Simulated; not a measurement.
# As2C6H6, PBE: a self-consistent calculation at fixed positions

Program: an electronic-structure code (development build), plane waves with its own PAW datasets. The cell is a known structure type with other elements put in, then strained and with its atoms displaced. It was generated, and needn't be a real material.

## Input

Lengths are in Å, energies in eV and positions fractional. Keys for the starting density, mixing and convergence are left out.

```yaml
crystal:
  lattice:
    - [4.509702, 3.38363, -0.011758]
    - [4.520328, -3.397783, 0.005939]
    - [1.707952, 0.019773, -8.611749]
  atoms:
    - { symbol: As, position: [0.286364, 0.296813, 0.740594] }
    - { symbol: As, position: [0.711848, 0.700225, 0.264272] }
    - { symbol: C, position: [0.438795, 0.023373, 0.643804] }
    - { symbol: C, position: [0.981859, 0.561031, 0.362784] }
    - { symbol: H, position: [0.381819, 0.991498, 0.050627] }
    - { symbol: H, position: [0.007397, 0.619609, 0.95486] }
    - { symbol: C, position: [0.988973, 0.241184, 0.746566] }
    - { symbol: C, position: [0.765435, 0.012911, 0.258616] }
    - { symbol: H, position: [0.79857, 0.22012, 0.754825] }
    - { symbol: H, position: [0.773445, 0.206211, 0.245481] }
    - { symbol: H, position: [0.513903, 0.857525, 0.554833] }
    - { symbol: H, position: [0.136369, 0.483442, 0.443327] }
    - { symbol: C, position: [0.346731, 0.080235, 0.929649] }
    - { symbol: C, position: [0.924134, 0.647589, 0.068841] }
kpoints:
  mp_grid: { grid: [4, 4, 2], shift: [0.5, 0.5, 0.0] }
magnetization:
  spin_polarized: false
scf:
  occupations: { method: fermi_dirac }
  lower_state_search: "off"
hamiltonian:
  pseudopotentials: { kind: paw }
  xc: pbe
basis:
  ecutwfc: 420
```

## Result

- Free energy: -11285.5453 eV per cell, -806.1104 eV per atom (its zero depends on the PAW datasets)
- Energy extrapolated to zero smearing: -11285.3666 eV per cell
- Valence electrons: 60
- k-points at the start of the run: 16
- Spin: not polarised

Electrons near each atom are the smooth valence density's integral over a sphere (radii in Å: As 1.40, C 1.06, H 0.66). The spheres may overlap, only waves up to 11 Å⁻¹ are summed, and the values aren't ionic charges.

| Atom | Electrons |
|---|---|
| As 1 | 14.95 |
| As 2 | 14.80 |
| C 3 | 3.60 |
| C 4 | 3.70 |
| H 5 | 0.78 |
| H 6 | 0.88 |
| C 7 | 3.78 |
| C 8 | 3.68 |
| H 9 | 0.81 |
| H 10 | 0.82 |
| H 11 | 0.65 |
| H 12 | 0.74 |
| C 13 | 3.59 |
| C 14 | 3.65 |

Long-wave Fourier components of the smooth valence density, as the integral over the cell of the density times exp(-iG·r), in electrons:

| h k l | d, Å | Re | Im |
|---|---|---|---|
| 0 0 1 | 8.611 | -0.22 | 0.12 |
| 0 1 0 | 5.395 | -2.63 | -2.30 |
| 1 0 0 | 5.374 | -0.56 | 1.91 |
| 1 0 1 | 4.832 | 31.2 | -4.77 |
| 0 1 1 | 4.828 | 30.8 | 4.14 |
| 1 1 0 | 4.428 | -31.9 | -0.26 |
| 0 1 -1 | 4.353 | -26.7 | -3.61 |
| 1 0 -1 | 4.327 | -27.1 | 2.47 |
| 0 0 2 | 4.305 | -26.1 | 0.99 |
| 1 1 1 | 4.293 | -3.22 | -0.40 |
| 1 1 -1 | 3.658 | 3.93 | 0.44 |
| 1 0 2 | 3.581 | 0.69 | -1.93 |
| 0 1 2 | 3.571 | 1.84 | 2.30 |
| 1 1 2 | 3.441 | 13.6 | -0.25 |

This state isn't known to be the ground state.
